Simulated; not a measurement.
# MnO, PBE with spin-orbit coupling: a self-consistent calculation at fixed positions

Program: an electronic-structure code (development build), plane waves with its own PAW datasets. The cell is a known structure type with other elements put in, at an estimated volume. It was generated, and needn't be a real material.

## Input

Lengths are in Å, energies in eV and positions fractional. Keys for the starting density, mixing and convergence are left out.

```yaml
crystal:
  lattice:
    - [0.0, 2.035779, 2.035779]
    - [2.035779, 0.0, 2.035779]
    - [2.035779, 2.035779, 0.0]
  atoms:
    - { symbol: Mn, position: [0.0, 0.0, 0.0], spin: 4.5, spin_axis: [0.70711, 0.70711, 0.0] }
    - { symbol: O, position: [0.5, 0.5, 0.5] }
kpoints:
  mp_grid: { grid: [8, 8, 8], shift: [0.0, 0.0, 0.0] }
magnetization:
  noncollinear: true
  spin_orbit: true
scf:
  occupations: { method: fermi_dirac, width: 0.1239 }
hamiltonian:
  pseudopotentials: { kind: paw_fr }
  xc: pbe
basis:
  ecutwfc: 420
```

## Result

- Free energy: -4465.8074 eV per cell, -2232.9037 eV per atom (its zero depends on the PAW datasets)
- Energy extrapolated to zero smearing: -4465.7793 eV per cell
- Valence electrons: 21
- k-points at the start of the run: 95
- Spin: spinor wavefunctions
- Total spin moment of the cell: about (2.6, 2.6, 0.0) μB

Electrons near each atom are the smooth valence density's integral over a sphere (radii in Å: Mn 1.40, O 0.95). The spheres may overlap, only waves up to 11 Å⁻¹ are summed, and the values aren't ionic charges. The spin moments are the program's own, under a smooth weight round each atom that overlaps its neighbours', so an atom can show some of a neighbour's spin and they needn't add up to the total.

| Atom | Electrons | Spin moment (x, y, z), μB |
|---|---|---|
| Mn 1 | 15.18 | 2.34, 2.34, 0.00 |
| O 2 | 5.84 | 0.60, 0.60, 0.00 |

Long-wave Fourier components of the smooth valence density, as its integral over the cell times exp(-iG·r), in electrons:

| h k l | d, Å | Re | Im |
|---|---|---|---|
| 0 0 1 | 2.351 | 5.13 | 0.00 |
| 0 1 0 | 2.351 | 5.13 | 0.00 |
| 1 0 0 | 2.351 | 5.13 | 0.00 |
| 1 1 1 | 2.351 | 5.13 | 0.00 |
| 0 1 1 | 2.036 | 10.8 | 0.00 |
| 1 0 1 | 2.036 | 10.8 | 0.00 |
| 1 1 0 | 2.036 | 10.8 | 0.00 |
| 0 1 -1 | 1.440 | 6.58 | 0.00 |
| 1 0 -1 | 1.440 | 6.58 | 0.00 |
| 1 1 2 | 1.440 | 6.58 | 0.00 |
| 1 2 1 | 1.440 | 6.58 | 0.00 |
| 1 -1 0 | 1.440 | 6.58 | 0.00 |
| 2 1 1 | 1.440 | 6.58 | 0.00 |
| 0 1 2 | 1.228 | 2.55 | 0.00 |

This state isn't known to be the ground state.
